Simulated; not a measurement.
# Cl8Rb2Hf2, PBE: a self-consistent calculation at fixed positions

Program: an electronic-structure code (development build), plane waves with its own PAW datasets. The cell is a known structure type with other elements put in, at an estimated volume. It was generated, and needn't be a real material.

## Input

Lengths are in Å, energies in eV and positions fractional. Keys for the starting density, mixing and convergence are left out.

```yaml
crystal:
  lattice:
    - [0.0, 5.997903, 0.0]
    - [1.367536, -2.998952, 6.208602]
    - [9.918593, 0.0, 0.0]
  atoms:
    - { symbol: Cl, position: [0.313, 0.0374, 0.1446] }
    - { symbol: Cl, position: [0.7756, 0.9626, 0.3554] }
    - { symbol: Cl, position: [0.687, 0.9626, 0.8554] }
    - { symbol: Cl, position: [0.2244, 0.0374, 0.6446] }
    - { symbol: Rb, position: [0.7263, 0.5, 0.75] }
    - { symbol: Rb, position: [0.2737, 0.5, 0.25] }
    - { symbol: Cl, position: [0.1645, 0.371, 0.9306] }
    - { symbol: Cl, position: [0.2935, 0.629, 0.5694] }
    - { symbol: Cl, position: [0.8355, 0.629, 0.0694] }
    - { symbol: Cl, position: [0.7065, 0.371, 0.4306] }
    - { symbol: Hf, position: [0.0, 0.0, 0.0] }
    - { symbol: Hf, position: [0.5, 0.0, 0.5] }
kpoints:
  mp_grid: { grid: [4, 3, 2], shift: [0.0, 0.5, 0.5] }
magnetization:
  spin_polarized: false
scf:
  occupations: { method: fermi_dirac, width: 0.0237 }
  lower_state_search: "off"
hamiltonian:
  pseudopotentials: { kind: paw }
  xc: pbe
basis:
  ecutwfc: 420
```

## Result

- Free energy: -46631.4356 eV per cell, -3885.9530 eV per atom (its zero depends on the PAW datasets)
- Energy extrapolated to zero smearing: -46631.4234 eV per cell
- Valence electrons: 126
- k-points at the start of the run: 12
- Spin: not polarised

Electrons near each atom are the smooth valence density's integral over a sphere (radii in Å: Cl 1.28, Rb 1.40, Hf 1.40). The spheres may overlap, only waves up to 11 Å⁻¹ are summed, and the values aren't ionic charges.

| Atom | Electrons |
|---|---|
| Cl 1 | 6.30 |
| Cl 2 | 6.30 |
| Cl 3 | 6.30 |
| Cl 4 | 6.30 |
| Rb 5 | 7.44 |
| Rb 6 | 7.44 |
| Cl 7 | 6.32 |
| Cl 8 | 6.32 |
| Cl 9 | 6.32 |
| Cl 10 | 6.32 |
| Hf 11 | 24.20 |
| Hf 12 | 24.20 |

Long-wave Fourier components of the smooth valence density, as its integral over the cell times exp(-iG·r), in electrons:

| h k l | d, Å | Re | Im |
|---|---|---|---|
| 0 1 0 | 6.209 | 38.8 | 0.00 |
| 1 0 0 | 5.401 | -1.81 | 0.00 |
| 1 -1 0 | 5.401 | 1.81 | 0.00 |
| 1 -1 -1 | 4.917 | 43.9 | 0.00 |
| 1 0 1 | 4.917 | 43.9 | 0.00 |
| 0 0 2 | 4.843 | 39.3 | 0.00 |
| 1 0 -1 | 4.540 | 49.6 | 0.00 |
| 1 -1 1 | 4.540 | 49.6 | 0.00 |
| 0 1 2 | 4.293 | 46.1 | 0.00 |
| 1 0 2 | 3.786 | -14.3 | 0.00 |
| 1 -1 -2 | 3.786 | 14.3 | 0.00 |
| 0 1 -2 | 3.474 | 30.6 | 0.00 |
| 1 0 -2 | 3.449 | 19.4 | 0.00 |
| 1 -1 2 | 3.449 | -19.4 | 0.00 |

This state isn't known to be the ground state.
